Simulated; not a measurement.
# Hf4Ge2Zn2N2, r2SCAN: a self-consistent calculation at fixed positions

Program: an electronic-structure code (development build), plane waves with its own PAW datasets. The cell is a known structure type with other elements put in, then strained and with its atoms displaced. It was generated, and needn't be a real material.

## Input

Lengths are in Å, energies in eV and positions fractional. Keys for the starting density, mixing and convergence are left out.

```yaml
crystal:
  lattice:
    - [6.357628, 0.134773, -0.199681]
    - [0.078272, 3.528608, -0.016797]
    - [-2.884711, -0.091168, 7.300122]
  atoms:
    - { symbol: Hf, position: [0.799349, 0.248148, 0.039153] }
    - { symbol: Hf, position: [0.207227, 0.751412, 0.957694] }
    - { symbol: Hf, position: [0.809852, 0.260785, 0.615321] }
    - { symbol: Hf, position: [0.183446, 0.738435, 0.375364] }
    - { symbol: Ge, position: [0.342988, 0.246559, 0.703954] }
    - { symbol: Ge, position: [0.664279, 0.750818, 0.303572] }
    - { symbol: Zn, position: [0.464592, 0.256122, 0.253403] }
    - { symbol: Zn, position: [0.537537, 0.750563, 0.749816] }
    - { symbol: "N", position: [0.180377, 0.269066, 0.17431] }
    - { symbol: "N", position: [0.825011, 0.740815, 0.826982] }
kpoints:
  mp_grid: { grid: [3, 5, 3], shift: [0.0, 0.0, 0.5] }
magnetization:
  spin_polarized: false
scf:
  occupations: { method: fermi_dirac, width: 0.0274 }
  lower_state_search: "off"
hamiltonian:
  pseudopotentials: { kind: paw }
  xc: r2scan
basis:
  ecutwfc: 500
```

## Result

- Free energy: -78960.7366 eV per cell, -7896.0737 eV per atom (its zero depends on the PAW datasets)
- Energy extrapolated to zero smearing: -78960.7313 eV per cell
- Valence electrons: 166
- k-points at the start of the run: 23
- Spin: not polarised

Electrons near each atom are the smooth valence density's integral over a sphere (radii in Å: Hf 1.40, Ge 1.40, Zn 1.40, N 1.02). The spheres may overlap, only waves up to 11 Å⁻¹ are summed, and the values aren't ionic charges.

| Atom | Electrons |
|---|---|
| Hf 1 | 23.89 |
| Hf 2 | 23.88 |
| Hf 3 | 23.82 |
| Hf 4 | 23.83 |
| Ge 5 | 13.58 |
| Ge 6 | 13.56 |
| Zn 7 | 13.05 |
| Zn 8 | 13.01 |
| N 9 | 5.12 |
| N 10 | 5.09 |

Long-wave Fourier components of the smooth valence density, as its integral over the cell times exp(-iG·r), in electrons:

| h k l | d, Å | Re | Im |
|---|---|---|---|
| 0 0 1 | 7.206 | 7.45 | -0.39 |
| 1 0 0 | 5.836 | 0.56 | 0.49 |
| 1 0 -1 | 5.795 | 15.5 | -0.29 |
| 1 0 1 | 3.850 | -2.99 | -2.90 |
| 1 0 -2 | 3.815 | -1.78 | 2.42 |
| 0 0 2 | 3.603 | -4.12 | 2.05 |
| 0 1 0 | 3.526 | -3.05 | 0.03 |
| 2 0 -1 | 3.178 | 16.9 | 1.73 |
| 0 1 -1 | 3.177 | -9.03 | -0.43 |
| 0 1 1 | 3.158 | 12.7 | 1.23 |
| 1 1 -1 | 3.071 | -1.17 | -0.36 |
| 1 1 0 | 3.069 | 38.3 | 0.76 |
| 1 -1 0 | 2.970 | -39.3 | -0.24 |
| 1 -1 -1 | 2.957 | -2.22 | 1.26 |

This state isn't known to be the ground state.
